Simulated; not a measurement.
# I4Ga8, PBE: a self-consistent calculation at fixed positions

Program: an electronic-structure code (development build), plane waves with its own PAW datasets. The cell is a slab in vacuum. It was generated, and needn't be a real material.

## Input

Lengths are in Å, energies in eV and positions fractional. Keys for the starting density, mixing and convergence are left out.

```yaml
crystal:
  lattice:
    - [5.839074, 0.0, 0.0]
    - [-1.338878, -10.176174, 0.0]
    - [0.0, 0.0, 16.940118]
  atoms:
    - { symbol: I, position: [0.262664, 0.685579, 0.176784] }
    - { symbol: I, position: [0.393148, 0.170812, 0.243435] }
    - { symbol: I, position: [0.55591, 0.741984, 0.031275] }
    - { symbol: I, position: [0.89879, 0.159429, 0.247278] }
    - { symbol: Ga, position: [0.136158, 0.134266, 0.08821] }
    - { symbol: Ga, position: [0.091279, 0.824212, 0.041745] }
    - { symbol: Ga, position: [0.704118, 0.296802, 0.114198] }
    - { symbol: Ga, position: [0.762012, 0.598942, 0.159692] }
    - { symbol: Ga, position: [0.597774, 0.959694, 0.162453] }
    - { symbol: Ga, position: [0.077971, 0.915273, 0.263234] }
    - { symbol: Ga, position: [0.246916, 0.487677, 0.035239] }
    - { symbol: Ga, position: [0.209845, 0.410376, 0.236757] }
kpoints:
  mp_grid: { grid: [3, 2, 1], shift: [0.0, 0.5, 0.0] }
magnetization:
  spin_polarized: false
scf:
  occupations: { method: fermi_dirac }
  lower_state_search: "off"
hamiltonian:
  pseudopotentials: { kind: paw }
  xc: pbe
basis:
  ecutwfc: 420
```

## Result

- Free energy: -60310.0760 eV per cell, -5025.8397 eV per atom (its zero depends on the PAW datasets)
- Energy extrapolated to zero smearing: -60309.9993 eV per cell
- Valence electrons: 172
- k-points at the start of the run: 3
- Spin: not polarised

Electrons near each atom are the smooth valence density's integral over a sphere (radii in Å: I 1.40, Ga 1.40). The spheres may overlap, only waves up to 11 Å⁻¹ are summed, and the values aren't ionic charges.

| Atom | Electrons |
|---|---|
| I 1 | 15.15 |
| I 2 | 15.19 |
| I 3 | 15.14 |
| I 4 | 15.19 |
| Ga 5 | 11.62 |
| Ga 6 | 11.64 |
| Ga 7 | 11.64 |
| Ga 8 | 11.65 |
| Ga 9 | 11.68 |
| Ga 10 | 11.65 |
| Ga 11 | 11.58 |
| Ga 12 | 11.71 |

Long-wave Fourier components of the smooth valence density, as its integral over the cell times exp(-iG·r), in electrons:

| h k l | d, Å | Re | Im |
|---|---|---|---|
| 0 0 1 | 16.940 | 83.7 | -120 |
| 0 1 0 | 10.176 | 9.18 | 2.23 |
| 0 1 1 | 8.723 | -19.0 | 5.65 |
| 0 1 -1 | 8.723 | 6.35 | 31.5 |
| 0 0 2 | 8.470 | -32.5 | -76.9 |
| 0 1 2 | 6.510 | -8.84 | 34.7 |
| 0 1 -2 | 6.510 | -24.3 | 25.3 |
| 1 0 0 | 5.789 | 4.15 | -23.6 |
| 0 0 3 | 5.647 | -17.8 | 6.88 |
| 1 0 1 | 5.478 | -20.3 | -15.3 |
| 1 0 -1 | 5.478 | 9.18 | -2.03 |
| 1 -1 0 | 5.340 | 3.69 | 13.6 |
| 1 -1 1 | 5.093 | 5.28 | 12.5 |
| 1 -1 -1 | 5.093 | -3.24 | 10.5 |

This state isn't known to be the ground state.
